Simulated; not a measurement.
# LaGa2B2, a composed functional: a self-consistent calculation at fixed positions

Program: an electronic-structure code (development build), plane waves with its own PAW datasets. The cell is a known structure type with other elements put in, at an estimated volume. It was generated, and needn't be a real material.

## Input

Lengths are in Å, energies in eV and positions fractional. Keys for the starting density, mixing and convergence are left out.

```yaml
crystal:
  lattice:
    - [0.0, 3.906435, 0.0]
    - [3.906435, 0.0, 0.0]
    - [1.953217, 1.953217, -5.518084]
  atoms:
    - { symbol: La, position: [0.0, 0.0, 0.0] }
    - { symbol: Ga, position: [0.75, 0.25, 0.5] }
    - { symbol: Ga, position: [0.25, 0.75, 0.5] }
    - { symbol: B, position: [0.375, 0.375, 0.25] }
    - { symbol: B, position: [0.625, 0.625, 0.75] }
kpoints:
  mp_grid: { grid: [5, 5, 3], shift: [0.0, 0.0, 0.0] }
magnetization:
  spin_polarized: false
scf:
  occupations: { method: cold, width: 0.016 }
  lower_state_search: "off"
hamiltonian:
  pseudopotentials: { kind: paw }
  xc:
    exchange: { pbe: { weight: 1.0, kappa: 0.876, mu: 0.1832 } }
    correlation: pbe
basis:
  ecutwfc: 420
```

## Result

- Free energy: -14057.0498 eV per cell, -2811.4100 eV per atom (its zero depends on the PAW datasets)
- Energy extrapolated to zero smearing: -14057.0496 eV per cell
- Valence electrons: 43
- k-points at the start of the run: 24
- Spin: not polarised

Electrons near each atom are the smooth valence density's integral over a sphere (radii in Å: La 1.40, Ga 1.40, B 1.15). The spheres may overlap, only waves up to 11 Å⁻¹ are summed, and the values aren't ionic charges.

| Atom | Electrons |
|---|---|
| La 1 | 8.15 |
| Ga 2 | 12.17 |
| Ga 3 | 12.17 |
| B 4 | 2.48 |
| B 5 | 2.48 |

Long-wave Fourier components of the smooth valence density, as its integral over the cell times exp(-iG·r), in electrons:

| h k l | d, Å | Re | Im |
|---|---|---|---|
| 0 0 1 | 5.518 | -15.0 | 0.00 |
| 0 1 0 | 3.683 | 2.82 | 0.00 |
| 1 0 0 | 3.683 | 2.82 | 0.00 |
| 0 1 1 | 3.683 | 2.82 | 0.00 |
| 1 0 1 | 3.683 | 2.82 | 0.00 |
| 1 1 1 | 2.762 | -11.7 | 0.00 |
| 1 -1 0 | 2.762 | -11.7 | 0.00 |
| 0 0 2 | 2.759 | 18.3 | 0.00 |
| 0 1 2 | 2.678 | 4.75 | 0.00 |
| 0 1 -1 | 2.678 | 4.75 | 0.00 |
| 1 0 2 | 2.678 | 4.75 | 0.00 |
| 1 0 -1 | 2.678 | 4.75 | 0.00 |
| 1 1 0 | 2.470 | 18.8 | 0.00 |
| 1 1 2 | 2.470 | 18.8 | 0.00 |

This state isn't known to be the ground state.
